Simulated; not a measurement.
# Na4As4, r2SCAN: a self-consistent calculation at fixed positions

Program: an electronic-structure code (development build), plane waves with its own PAW datasets. The cell is a slab in vacuum. It was generated, and needn't be a real material.

## Input

Lengths are in Å, energies in eV and positions fractional. Keys for the starting density, mixing and convergence are left out.

```yaml
crystal:
  lattice:
    - [3.667253, 0.0, 0.0]
    - [-0.004617, 5.751914, 0.0]
    - [0.0, 0.0, 22.68337342]
  atoms:
    - { symbol: Na, position: [0.177271, 0.991667, 0.42218007] }
    - { symbol: Na, position: [0.665756, 0.007386, 0.59120044] }
    - { symbol: Na, position: [0.153732, 0.483343, 0.44759625] }
    - { symbol: Na, position: [0.635292, 0.500298, 0.56728946] }
    - { symbol: As, position: [0.243311, 0.207192, 0.53102123] }
    - { symbol: As, position: [0.685968, 0.764801, 0.49476574] }
    - { symbol: As, position: [0.104672, 0.671991, 0.6252762] }
    - { symbol: As, position: [0.650163, 0.300533, 0.37472381] }
kpoints:
  mp_grid: { grid: [5, 3, 1], shift: [0.0, 0.0, 0.0] }
magnetization:
  spin_polarized: false
scf:
  occupations: { method: fermi_dirac }
  lower_state_search: "off"
hamiltonian:
  pseudopotentials: { kind: paw }
  xc: r2scan
efield:
  axis: 3
  dipole_correction: true
  amplitude: -0.106
basis:
  ecutwfc: 500
```

## Result

- Free energy: -25406.0887 eV per cell, -3175.7611 eV per atom (its zero depends on the PAW datasets)
- Energy extrapolated to zero smearing: -25405.9602 eV per cell
- Valence electrons: 96
- k-points at the start of the run: 8
- Spin: not polarised

Electrons near each atom are the smooth valence density's integral over a sphere (radii in Å: Na 1.40, As 1.40). The spheres may overlap, only waves up to 11 Å⁻¹ are summed, and the values aren't ionic charges.

| Atom | Electrons |
|---|---|
| Na 1 | 8.46 |
| Na 2 | 8.69 |
| Na 3 | 8.69 |
| Na 4 | 9.07 |
| As 5 | 14.00 |
| As 6 | 13.97 |
| As 7 | 13.83 |
| As 8 | 13.75 |

Long-wave Fourier components of the smooth valence density, as the integral over the cell of the density times exp(-iG·r), in electrons:

| h k l | d, Å | Re | Im |
|---|---|---|---|
| 0 0 1 | 22.683 | -82.4 | 3.83 |
| 0 0 2 | 11.342 | 48.9 | -6.50 |
| 0 0 3 | 7.561 | -12.5 | 7.34 |
| 0 1 0 | 5.752 | -5.68 | -1.27 |
| 0 0 4 | 5.671 | -11.1 | -6.40 |
| 0 1 1 | 5.575 | -10.5 | -0.25 |
| 0 1 -1 | 5.575 | 17.9 | 1.70 |
| 0 1 2 | 5.130 | 18.6 | 1.97 |
| 0 1 -2 | 5.130 | -17.3 | -0.57 |
| 0 1 3 | 4.578 | -12.3 | -3.17 |
| 0 1 -3 | 4.578 | 4.14 | -1.87 |
| 0 0 5 | 4.537 | 15.9 | 4.33 |
| 0 1 4 | 4.038 | -5.47 | 3.63 |
| 0 1 -4 | 4.038 | 13.5 | 4.81 |

This state isn't known to be the ground state.
